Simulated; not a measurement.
# SiS, r2SCAN: a self-consistent calculation at fixed positions

Program: an electronic-structure code (development build), plane waves with its own PAW datasets. The system is an isolated atom, molecule or cluster in a periodic box.

## Input

Lengths are in Å, energies in eV and positions fractional. Keys for the starting density, mixing and convergence are left out.

```yaml
crystal:
  lattice:
    - [10.375364, 0.0, 0.0]
    - [0.0, 10.375364, 0.0]
    - [0.0, 0.0, 10.375364]
  atoms:
    - { symbol: Si, position: [0.5, 0.5, 0.368248099], spin: 1.0 }
    - { symbol: S, position: [0.5, 0.5, 0.631751901], spin: -1.0 }
kpoints:
  mp_grid: { grid: [1, 1, 1], shift: [0.0, 0.0, 0.0] }
magnetization:
  spin_polarized: true
scf:
  occupations: { method: fermi_dirac }
hamiltonian:
  pseudopotentials: { kind: paw }
  xc: r2scan
basis:
  ecutwfc: 500
```

## Result

- Free energy: -1540.1819 eV per cell, -770.0909 eV per atom (its zero depends on the PAW datasets)
- Energy extrapolated to zero smearing: -1540.1798 eV per cell
- Valence electrons: 10
- k-points at the start of the run: 1
- Spin: collinear
- Total spin moment of the cell: about 0.0 μB

Electrons near each atom are the smooth valence density's integral over a sphere (radii in Å: Si 1.40, S 1.32). The spheres may overlap, only waves up to 11 Å⁻¹ are summed, and the values aren't ionic charges. The spin moments are the program's own, from other spheres that don't overlap.

| Atom | Electrons | Spin moment, μB |
|---|---|---|
| Si 1 | 2.47 | 0.42 |
| S 2 | 4.85 | -0.73 |

Long-wave Fourier components of the smooth valence density, as its integral over the cell times exp(-iG·r), in electrons:

| h k l | d, Å | Re | Im |
|---|---|---|---|
| 0 0 1 | 10.375 | -6.23 | 1.84 |
| 0 1 0 | 10.375 | -9.11 | 0.00 |
| 1 0 0 | 10.375 | -9.11 | 0.00 |
| 0 1 1 | 7.337 | 5.68 | -1.77 |
| 0 1 -1 | 7.337 | 5.68 | 1.77 |
| 1 0 1 | 7.337 | 5.68 | -1.77 |
| 1 0 -1 | 7.337 | 5.68 | 1.77 |
| 1 1 0 | 7.337 | 8.31 | 0.00 |
| 1 -1 0 | 7.337 | 8.31 | 0.00 |
| 1 1 1 | 5.990 | -5.18 | 1.69 |
| 1 1 -1 | 5.990 | -5.18 | -1.69 |
| 1 -1 1 | 5.990 | -5.18 | 1.69 |
| 1 -1 -1 | 5.990 | -5.18 | -1.69 |
| 0 0 2 | 5.188 | -0.42 | -2.33 |

This state isn't known to be the ground state.
